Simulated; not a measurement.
# Sr2CuO2Cl2, r2SCAN +U: a self-consistent calculation at fixed positions

Program: an electronic-structure code (development build), plane waves with its own PAW datasets. The cell matches entry 2002194 of the Crystallography Open Database, at 0.997 times its volume per atom.

## Input

Lengths are in Å, energies in eV and positions fractional. Keys for the starting density, mixing and convergence are left out.

```yaml
crystal:
  lattice:
    - [-1.98550381, 1.98550381, 7.80115687]
    - [1.98550381, -1.98550381, 7.80115687]
    - [1.98550381, 1.98550381, -7.80115687]
  atoms:
    - { symbol: Sr, position: [0.3922, 0.3922, 0.0] }
    - { symbol: Sr, position: [0.6078, 0.6078, 0.0] }
    - { symbol: Cu, position: [0.0, 0.0, 0.0] }
    - { symbol: O, position: [0.5, 0.0, 0.5] }
    - { symbol: O, position: [0.0, 0.5, 0.5] }
    - { symbol: Cl, position: [0.1832, 0.1832, 0.0] }
    - { symbol: Cl, position: [0.8168, 0.8168, 0.0] }
kpoints:
  mp_grid: { grid: [5, 5, 6], shift: [0.0, 0.0, 0.0] }
magnetization:
  spin_polarized: true
scf:
  occupations: { method: fermi_dirac }
hamiltonian:
  pseudopotentials: { kind: paw }
  xc: r2scan
  hubbard:
    projectors: all-electron-ortho-atomic
    sites: [{ species: Cu, l: d, u_eff: 5.89 }]
basis:
  ecutwfc: 500
```

## Result

- Free energy: -17056.0389 eV per cell, -2436.5770 eV per atom (its zero depends on the PAW datasets)
- Energy extrapolated to zero smearing: -17056.0354 eV per cell
- Valence electrons: 65
- k-points at the start of the run: 48
- Spin: collinear
- Total spin moment of the cell: about 1.0 μB

Electrons near each atom are the smooth valence density's integral over a sphere (radii in Å: Sr 1.40, Cu 1.40, O 0.95, Cl 1.28). The spheres may overlap, only waves up to 11 Å⁻¹ are summed, and the values aren't ionic charges. The spin moments are the program's own, from other spheres that don't overlap.

| Atom | Electrons | Spin moment, μB |
|---|---|---|
| Sr 1 | 8.08 | 0.00 |
| Sr 2 | 8.08 | 0.00 |
| Cu 3 | 18.86 | 0.71 |
| O 4 | 5.72 | 0.12 |
| O 5 | 5.72 | 0.12 |
| Cl 6 | 6.28 | 0.00 |
| Cl 7 | 6.28 | 0.00 |

Eigenvalues of the Hubbard occupation matrices (spin up; spin down):

- Cu 3 3d: 0.99 0.99 1.00 1.00 1.00; 0.33 0.99 1.00 1.00 1.00

Long-wave Fourier components of the smooth valence density, as its integral over the cell times exp(-iG·r), in electrons:

| h k l | d, Å | Re | Im |
|---|---|---|---|
| 1 1 -1 | 7.801 | 25.0 | 0.00 |
| 2 2 -2 | 3.901 | 14.4 | 0.00 |
| 0 1 0 | 3.848 | 10.3 | 0.00 |
| 0 1 -1 | 3.848 | 10.3 | 0.00 |
| 1 0 0 | 3.848 | 10.3 | 0.00 |
| 1 0 -1 | 3.848 | 10.3 | 0.00 |
| 1 2 -2 | 3.156 | 11.8 | 0.00 |
| 1 2 -1 | 3.156 | 11.8 | 0.00 |
| 2 1 -1 | 3.156 | 11.8 | 0.00 |
| 2 1 -2 | 3.156 | 11.8 | 0.00 |
| 0 0 1 | 2.808 | 20.2 | 0.00 |
| 1 -1 0 | 2.808 | 20.2 | 0.00 |
| 0 2 -1 | 2.642 | 3.11 | 0.00 |
| 1 1 0 | 2.642 | 3.11 | 0.00 |

This state isn't known to be the ground state.
